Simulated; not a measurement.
# Cu4As4O14, a composed functional: a self-consistent calculation at fixed positions

Program: an electronic-structure code (development build), plane waves with its own PAW datasets. The cell is a slab in vacuum. It was generated, and needn't be a real material.

## Input

Lengths are in Å, energies in eV and positions fractional. Keys for the starting density, mixing and convergence are left out.

```yaml
crystal:
  lattice:
    - [5.579569, 0.0, 0.0]
    - [-0.84731, 5.509237, 0.0]
    - [0.0, 0.0, 22.628265]
  atoms:
    - { symbol: Cu, position: [0.334127, 0.712145, 0.019539], spin: 1.0 }
    - { symbol: Cu, position: [0.575779, 0.943875, 0.226812], spin: 1.0 }
    - { symbol: Cu, position: [0.707031, 0.346676, 0.019907], spin: 1.0 }
    - { symbol: Cu, position: [0.946519, 0.573809, 0.226608], spin: 1.0 }
    - { symbol: As, position: [0.367605, 0.371329, 0.142974] }
    - { symbol: As, position: [0.610853, 0.598397, 0.350929] }
    - { symbol: As, position: [0.912435, 0.921396, 0.103278] }
    - { symbol: As, position: [0.157284, 0.152056, 0.310258] }
    - { symbol: O, position: [0.148272, 0.129896, 0.122579] }
    - { symbol: O, position: [0.375702, 0.380012, 0.332786] }
    - { symbol: O, position: [0.487411, 0.475658, 0.074015] }
    - { symbol: O, position: [0.718905, 0.722932, 0.279009] }
    - { symbol: O, position: [0.803499, 0.797077, 0.173155] }
    - { symbol: O, position: [0.035706, 0.030412, 0.381303] }
    - { symbol: O, position: [0.603824, 0.268503, 0.183585] }
    - { symbol: O, position: [0.844512, 0.511097, 0.391271] }
    - { symbol: O, position: [0.999084, 0.677707, 0.06099] }
    - { symbol: O, position: [0.243569, 0.906856, 0.267344] }
    - { symbol: O, position: [0.681126, 0.008687, 0.060601] }
    - { symbol: O, position: [0.921355, 0.248584, 0.2669] }
    - { symbol: O, position: [0.271552, 0.603619, 0.187633] }
    - { symbol: O, position: [0.507415, 0.841288, 0.3948] }
kpoints:
  mp_grid: { grid: [3, 3, 1], shift: [0.5, 0.0, 0.0] }
magnetization:
  spin_polarized: true
scf:
  occupations: { method: fermi_dirac }
hamiltonian:
  pseudopotentials: { kind: paw }
  xc: { exchange: pbe, correlation: none }
basis:
  ecutwfc: 420
```

## Result

- Free energy: -53416.4120 eV per cell, -2428.0187 eV per atom (its zero depends on the PAW datasets)
- Energy extrapolated to zero smearing: -53416.2858 eV per cell
- Valence electrons: 220
- k-points at the start of the run: 5
- Spin: collinear

Electrons near each atom are the smooth valence density's integral over a sphere (radii in Å: Cu 1.40, As 1.40, O 0.95). The spheres may overlap, only waves up to 11 Å⁻¹ are summed, and the values aren't ionic charges. The spin moments are the program's own, from other spheres that don't overlap.

| Atom | Electrons | Spin moment, μB |
|---|---|---|
| Cu 1 | 18.12 | 0.02 |
| Cu 2 | 18.56 | -0.53 |
| Cu 3 | 18.26 | 0.02 |
| Cu 4 | 18.61 | 0.55 |
| As 5 | 15.71 | 0.00 |
| As 6 | 15.66 | -0.01 |
| As 7 | 15.93 | 0.00 |
| As 8 | 15.60 | -0.01 |
| O 9 | 5.92 | 0.00 |
| O 10 | 5.92 | 0.00 |
| O 11 | 5.73 | 0.01 |
| O 12 | 5.68 | -0.01 |
| O 13 | 5.71 | 0.00 |
| O 14 | 5.38 | 0.56 |
| O 15 | 5.65 | -0.05 |
| O 16 | 5.51 | 0.28 |
| O 17 | 5.63 | 0.00 |
| O 18 | 5.61 | -0.06 |
| O 19 | 5.66 | 0.01 |
| O 20 | 5.63 | 0.09 |
| O 21 | 5.63 | 0.06 |
| O 22 | 5.37 | 0.56 |

Long-wave Fourier components of the smooth valence density, as its integral over the cell times exp(-iG·r), in electrons:

| h k l | d, Å | Re | Im |
|---|---|---|---|
| 0 0 1 | 22.628 | 58.7 | -150 |
| 0 0 2 | 11.314 | -29.6 | -29.2 |
| 0 0 3 | 7.543 | 32.3 | -12.8 |
| 0 0 4 | 5.657 | 14.1 | -26.5 |
| 1 0 0 | 5.515 | -12.0 | 15.7 |
| 0 1 0 | 5.509 | -13.2 | 16.3 |
| 1 0 1 | 5.358 | 1.75 | 4.87 |
| 1 0 -1 | 5.358 | -17.4 | 2.05 |
| 0 1 1 | 5.353 | 2.08 | 5.56 |
| 0 1 -1 | 5.353 | -17.6 | 1.10 |
| 1 0 2 | 4.957 | -10.3 | -1.53 |
| 1 0 -2 | 4.957 | -13.0 | 2.16 |
| 0 1 2 | 4.953 | -10.5 | -2.87 |
| 0 1 -2 | 4.953 | -11.9 | 2.66 |

This state isn't known to be the ground state.
